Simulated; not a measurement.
# OsKRb2Cl6, a composed functional: a self-consistent calculation at fixed positions

Program: an electronic-structure code (development build), plane waves with its own PAW datasets. The cell is a known structure type with other elements put in, at an estimated volume. It was generated, and needn't be a real material.

## Input

Lengths are in Å, energies in eV and positions fractional. Keys for the starting density, mixing and convergence are left out.

```yaml
crystal:
  lattice:
    - [0.0, 5.0295787, 5.0295787]
    - [5.0295787, 0.0, 5.0295787]
    - [5.0295787, 5.0295787, 0.0]
  atoms:
    - { symbol: Os, position: [0.0, 0.0, 0.0] }
    - { symbol: K, position: [0.5, 0.5, 0.5] }
    - { symbol: Rb, position: [0.25, 0.25, 0.25] }
    - { symbol: Rb, position: [0.75, 0.75, 0.75] }
    - { symbol: Cl, position: [0.228, 0.228, 0.772] }
    - { symbol: Cl, position: [0.772, 0.772, 0.228] }
    - { symbol: Cl, position: [0.772, 0.228, 0.228] }
    - { symbol: Cl, position: [0.228, 0.772, 0.772] }
    - { symbol: Cl, position: [0.228, 0.772, 0.228] }
    - { symbol: Cl, position: [0.772, 0.228, 0.772] }
kpoints:
  mp_grid: { grid: [3, 3, 3], shift: [0.0, 0.0, 0.0] }
magnetization:
  spin_polarized: false
scf:
  occupations: { method: fermi_dirac }
  lower_state_search: "off"
hamiltonian:
  pseudopotentials: { kind: paw }
  xc: { exchange: slater, correlation: vwn5 }
total_charge: 2
basis:
  ecutwfc: 420
```

## Result

- Free energy: -25246.2352 eV per cell, -2524.6235 eV per atom (its zero depends on the PAW datasets)
- Energy extrapolated to zero smearing: -25246.0780 eV per cell
- Valence electrons: 83
- k-points at the start of the run: 4
- Spin: not polarised

Electrons near each atom are the smooth valence density's integral over a sphere (radii in Å: Os 1.40, K 1.40, Rb 1.40, Cl 1.28). The spheres may overlap, only waves up to 11 Å⁻¹ are summed, and the values aren't ionic charges.

| Atom | Electrons |
|---|---|
| Os 1 | 14.91 |
| K 2 | 7.96 |
| Rb 3 | 7.40 |
| Rb 4 | 7.40 |
| Cl 5 | 6.19 |
| Cl 6 | 6.19 |
| Cl 7 | 6.19 |
| Cl 8 | 6.19 |
| Cl 9 | 6.19 |
| Cl 10 | 6.19 |

Long-wave Fourier components of the smooth valence density, as its integral over the cell times exp(-iG·r), in electrons:

| h k l | d, Å | Re | Im |
|---|---|---|---|
| 0 0 1 | 5.808 | 10.7 | 0.00 |
| 0 1 0 | 5.808 | 10.7 | 0.00 |
| 1 0 0 | 5.808 | 10.7 | 0.00 |
| 1 1 1 | 5.808 | 10.7 | 0.00 |
| 0 1 1 | 5.030 | 17.8 | 0.00 |
| 1 0 1 | 5.030 | 17.8 | 0.00 |
| 1 1 0 | 5.030 | 17.8 | 0.00 |
| 0 1 -1 | 3.556 | 18.2 | 0.00 |
| 1 0 -1 | 3.556 | 18.2 | 0.00 |
| 1 1 2 | 3.556 | 18.2 | 0.00 |
| 1 2 1 | 3.556 | 18.2 | 0.00 |
| 1 -1 0 | 3.556 | 18.2 | 0.00 |
| 2 1 1 | 3.556 | 18.2 | 0.00 |
| 0 1 2 | 3.033 | 2.97 | 0.00 |

This state isn't known to be the ground state.
